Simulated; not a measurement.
# Cs, r2SCAN: a self-consistent calculation at fixed positions

Program: an electronic-structure code (development build), plane waves with its own PAW datasets. The cell matches entry 9012722 of the Crystallography Open Database, at 1.032 times its volume per atom.

## Input

Lengths are in Å, energies in eV and positions fractional. Keys for the starting density, mixing and convergence are left out.

```yaml
crystal:
  lattice:
    - [0.0, 3.266958, 3.266958]
    - [3.266958, 0.0, 3.266958]
    - [3.266958, 3.266958, 0.0]
  atoms:
    - { symbol: Cs, position: [0.0, 0.0, 0.0] }
kpoints:
  mp_grid: { grid: [5, 5, 5], shift: [0.0, 0.0, 0.0] }
magnetization:
  spin_polarized: false
scf:
  occupations: { method: gaussian, width: 0.0253 }
  lower_state_search: "off"
hamiltonian:
  pseudopotentials: { kind: paw }
  xc: r2scan
basis:
  ecutwfc: 500
```

## Result

- Free energy: -5685.6607 eV per cell, -5685.6607 eV per atom (its zero depends on the PAW datasets)
- Energy extrapolated to zero smearing: -5685.6601 eV per cell
- Valence electrons: 9
- k-points at the start of the run: 10
- Spin: not polarised

Electrons near each atom are the smooth valence density's integral over a sphere (radii in Å: Cs 1.40). The spheres may overlap, only waves up to 11 Å⁻¹ are summed, and the values aren't ionic charges.

| Atom | Electrons |
|---|---|
| Cs 1 | 6.67 |

Long-wave Fourier components of the smooth valence density, as its integral over the cell times exp(-iG·r), in electrons:

| h k l | d, Å | Re | Im |
|---|---|---|---|
| 0 1 0 | 3.772 | 4.26 | 0.00 |
| 1 0 0 | 3.772 | 4.26 | 0.00 |
| 1 1 1 | 3.772 | 4.26 | 0.00 |
| 0 0 1 | 3.772 | 4.26 | 0.00 |
| 0 1 1 | 3.267 | 3.51 | 0.00 |
| 1 0 1 | 3.267 | 3.51 | 0.00 |
| 1 1 0 | 3.267 | 3.51 | 0.00 |
| 0 1 -1 | 2.310 | 1.40 | 0.00 |
| 1 0 -1 | 2.310 | 1.40 | 0.00 |
| 1 1 2 | 2.310 | 1.40 | 0.00 |
| 1 2 1 | 2.310 | 1.40 | 0.00 |
| 1 -1 0 | 2.310 | 1.40 | 0.00 |
| 2 1 1 | 2.310 | 1.40 | 0.00 |
| 0 2 1 | 1.970 | 0.55 | 0.00 |

This state isn't known to be the ground state.
